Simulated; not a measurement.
# NTaNaBeH3, a composed functional: a self-consistent calculation at fixed positions

Program: an electronic-structure code (development build), plane waves with its own PAW datasets. The cell is a stack of two films. It was generated, and needn't be a real material.

## Input

Lengths are in Å, energies in eV and positions fractional. Keys for the starting density, mixing and convergence are left out.

```yaml
crystal:
  lattice:
    - [3.102756, -0.039706, -0.007539]
    - [0.040061, -3.193291, 0.000159]
    - [-0.015999, -0.000335, 6.678177]
  atoms:
    - { symbol: "N", position: [0.892025, 0.755106, 0.120536] }
    - { symbol: Ta, position: [0.399344, 0.258342, 0.232713] }
    - { symbol: Na, position: [0.021821, 0.433961, 0.843356] }
    - { symbol: Be, position: [0.526363, 0.93869, 0.56722] }
    - { symbol: H, position: [0.028758, 0.934489, 0.562027] }
    - { symbol: H, position: [0.521222, 0.942112, 0.84263] }
    - { symbol: H, position: [0.522432, 0.439191, 0.564926] }
kpoints:
  mp_grid: { grid: [6, 6, 3], shift: [0.0, 0.0, 0.0] }
magnetization:
  spin_polarized: false
scf:
  occupations: { method: gaussian, width: 0.0337 }
  lower_state_search: "off"
hamiltonian:
  pseudopotentials: { kind: paw }
  xc:
    exchange: { pbe: { weight: 1.0, kappa: 0.647, mu: 0.1405 } }
    correlation: { pbe: { weight: 1.0, beta: 0.0549 } }
basis:
  ecutwfc: 420
```

## Result

- Free energy: -11814.6518 eV per cell, -1687.8074 eV per atom (its zero depends on the PAW datasets)
- Energy extrapolated to zero smearing: -11814.6514 eV per cell
- Valence electrons: 32
- k-points at the start of the run: 56
- Spin: not polarised

Electrons near each atom are the smooth valence density's integral over a sphere (radii in Å: N 1.02, Ta 1.40, Na 1.40, Be 1.31, H 0.66). The spheres may overlap, only waves up to 11 Å⁻¹ are summed, and the values aren't ionic charges.

| Atom | Electrons |
|---|---|
| N 1 | 4.71 |
| Ta 2 | 10.98 |
| Na 3 | 8.63 |
| Be 4 | 2.30 |
| H 5 | 0.68 |
| H 6 | 0.60 |
| H 7 | 0.67 |

Long-wave Fourier components of the smooth valence density, as its integral over the cell times exp(-iG·r), in electrons:

| h k l | d, Å | Re | Im |
|---|---|---|---|
| 0 0 1 | 6.678 | 6.52 | -5.13 |
| 0 0 2 | 3.339 | -8.38 | 0.31 |
| 0 1 0 | 3.192 | -5.12 | -5.48 |
| 1 0 0 | 3.102 | 2.66 | -2.53 |
| 0 1 1 | 2.881 | -5.36 | -3.81 |
| 0 1 -1 | 2.880 | -1.55 | 4.23 |
| 1 0 -1 | 2.818 | 6.46 | -7.12 |
| 1 0 1 | 2.808 | 3.48 | 8.31 |
| 0 1 2 | 2.308 | 5.80 | 0.93 |
| 0 1 -2 | 2.307 | -1.37 | 9.96 |
| 1 0 -2 | 2.278 | -0.15 | -0.80 |
| 1 0 2 | 2.267 | 3.13 | 6.61 |
| 1 1 0 | 2.253 | -9.02 | 4.07 |
| 0 0 3 | 2.226 | -9.58 | 4.43 |

This state isn't known to be the ground state.
